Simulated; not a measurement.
# Au2Se8Cu2, PBEsol: a self-consistent calculation at fixed positions

Program: an electronic-structure code (development build), plane waves with its own PAW datasets. The cell is strained, with displaced atoms. It was generated, and needn't be a real material.

## Input

Lengths are in Å, energies in eV and positions fractional. Keys for the starting density, mixing and convergence are left out.

```yaml
crystal:
  lattice:
    - [4.499371, 0.036625, 0.009401]
    - [0.063165, 7.553782, -0.002763]
    - [-0.472597, -0.00699, 8.380612]
  atoms:
    - { symbol: Au, position: [0.586283, 0.980873, 0.034565] }
    - { symbol: Au, position: [0.512366, 0.493396, 0.014082] }
    - { symbol: Se, position: [0.072451, 0.255341, 0.652853] }
    - { symbol: Se, position: [0.926362, 0.733894, 0.327133] }
    - { symbol: Se, position: [0.407716, 0.02067, 0.686645] }
    - { symbol: Se, position: [0.538466, 0.516775, 0.343168] }
    - { symbol: Se, position: [0.610182, 0.008563, 0.304331] }
    - { symbol: Se, position: [0.392402, 0.499003, 0.689275] }
    - { symbol: Cu, position: [0.953271, 0.262544, 0.33282] }
    - { symbol: Cu, position: [0.028583, 0.765631, 0.638428] }
    - { symbol: Se, position: [0.150019, 0.227796, 0.096642] }
    - { symbol: Se, position: [0.854442, 0.760083, 0.951673] }
kpoints:
  mp_grid: { grid: [4, 3, 2], shift: [0.5, 0.5, 0.5] }
magnetization:
  spin_polarized: false
scf:
  occupations: { method: fermi_dirac }
  lower_state_search: "off"
hamiltonian:
  pseudopotentials: { kind: paw }
  xc: pbesol
basis:
  ecutwfc: 420
```

## Result

- Free energy: -82583.0911 eV per cell, -6881.9243 eV per atom (its zero depends on the PAW datasets)
- Energy extrapolated to zero smearing: -82583.0642 eV per cell
- Valence electrons: 204
- k-points at the start of the run: 12
- Spin: not polarised

Electrons near each atom are the smooth valence density's integral over a sphere (radii in Å: Au 1.40, Se 1.40, Cu 1.40). The spheres may overlap, only waves up to 11 Å⁻¹ are summed, and the values aren't ionic charges.

| Atom | Electrons |
|---|---|
| Au 1 | 18.16 |
| Au 2 | 17.69 |
| Se 3 | 14.98 |
| Se 4 | 14.91 |
| Se 5 | 14.88 |
| Se 6 | 14.85 |
| Se 7 | 15.13 |
| Se 8 | 14.89 |
| Cu 9 | 18.51 |
| Cu 10 | 18.21 |
| Se 11 | 14.93 |
| Se 12 | 15.23 |

Long-wave Fourier components of the smooth valence density, as its integral over the cell times exp(-iG·r), in electrons:

| h k l | d, Å | Re | Im |
|---|---|---|---|
| 0 0 1 | 8.382 | 0.49 | -11.2 |
| 0 1 0 | 7.553 | 1.18 | 0.15 |
| 0 1 -1 | 5.613 | 19.3 | 3.63 |
| 0 1 1 | 5.609 | -8.65 | 1.06 |
| 1 0 0 | 4.492 | -0.35 | 6.72 |
| 0 0 2 | 4.191 | -13.2 | -15.0 |
| 1 0 -1 | 4.052 | -57.1 | 10.4 |
| 1 1 0 | 3.889 | -20.6 | 10.7 |
| 1 0 1 | 3.873 | 7.79 | 11.0 |
| 1 -1 0 | 3.833 | 28.8 | 9.70 |
| 0 2 0 | 3.776 | -4.15 | -0.34 |
| 0 1 -2 | 3.666 | 8.61 | 21.8 |
| 0 1 2 | 3.663 | -14.8 | -0.69 |
| 1 1 -1 | 3.593 | -3.96 | 0.79 |

This state isn't known to be the ground state.
